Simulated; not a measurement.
# Zr2SeTe5, revPBE with spin-orbit coupling: a self-consistent calculation at fixed positions

Program: an electronic-structure code (development build), plane waves with its own PAW datasets. The cell is a crystal's, with a point defect. It was generated, and needn't be a real material.

## Input

Lengths are in Å, energies in eV and positions fractional. Keys for the starting density, mixing and convergence are left out.

```yaml
crystal:
  lattice:
    - [4.204197, -0.044338, -0.018515]
    - [2.232313, -12.609963, -0.07298]
    - [0.018558, -0.021748, -4.206119]
  atoms:
    - { symbol: Zr, position: [0.141729, 0.650331, 0.655705] }
    - { symbol: Zr, position: [0.760239, 0.391739, 0.273652] }
    - { symbol: Se, position: [0.309343, 0.42428, 0.756397] }
    - { symbol: Te, position: [0.67007, 0.597317, 0.25412] }
    - { symbol: Te, position: [0.971443, 0.142429, 0.717588] }
    - { symbol: Te, position: [0.983412, 0.84997, 0.260427] }
    - { symbol: Te, position: [0.554776, 0.846305, 0.780425] }
    - { symbol: Te, position: [0.459808, 0.148261, 0.169908] }
kpoints:
  mp_grid: { grid: [4, 2, 4], shift: [0.5, 0.0, 0.0] }
magnetization:
  noncollinear: true
  spin_orbit: true
scf:
  occupations: { method: fermi_dirac }
hamiltonian:
  pseudopotentials: { kind: paw_fr }
  xc: revpbe
basis:
  ecutwfc: 420
```

## Result

- Free energy: -48799.1036 eV per cell, -6099.8879 eV per atom (its zero depends on the PAW datasets)
- Energy extrapolated to zero smearing: -48798.9782 eV per cell
- Valence electrons: 120
- k-points at the start of the run: 16
- Spin: spinor wavefunctions, with every site's spin moment under 0.01 μB

Electrons near each atom are the smooth valence density's integral over a sphere (radii in Å: Zr 1.40, Se 1.40, Te 1.40). The spheres may overlap, only waves up to 11 Å⁻¹ are summed, and the values aren't ionic charges.

| Atom | Electrons |
|---|---|
| Zr 1 | 9.96 |
| Zr 2 | 9.89 |
| Se 3 | 15.06 |
| Te 4 | 14.40 |
| Te 5 | 14.07 |
| Te 6 | 14.16 |
| Te 7 | 14.14 |
| Te 8 | 14.08 |

Long-wave Fourier components of the smooth valence density, as its integral over the cell times exp(-iG·r), in electrons:

| h k l | d, Å | Re | Im |
|---|---|---|---|
| 0 1 0 | 12.585 | -5.34 | 4.53 |
| 0 2 0 | 6.293 | -4.05 | -1.72 |
| 0 0 1 | 4.206 | -0.80 | 0.83 |
| 0 3 0 | 4.195 | -32.0 | -8.77 |
| 1 1 0 | 4.160 | 0.14 | 5.32 |
| 1 0 0 | 4.132 | -4.16 | 4.38 |
| 0 1 1 | 4.001 | 9.17 | -3.59 |
| 0 1 -1 | 3.977 | 2.60 | -5.73 |
| 1 2 0 | 3.790 | -4.12 | -3.53 |
| 1 -1 0 | 3.727 | 12.7 | -0.71 |
| 0 2 1 | 3.513 | -6.45 | 1.83 |
| 0 2 -1 | 3.481 | 5.86 | 1.75 |
| 1 3 0 | 3.260 | -9.75 | -1.55 |
| 1 -2 0 | 3.194 | -5.64 | 0.62 |

This state isn't known to be the ground state.
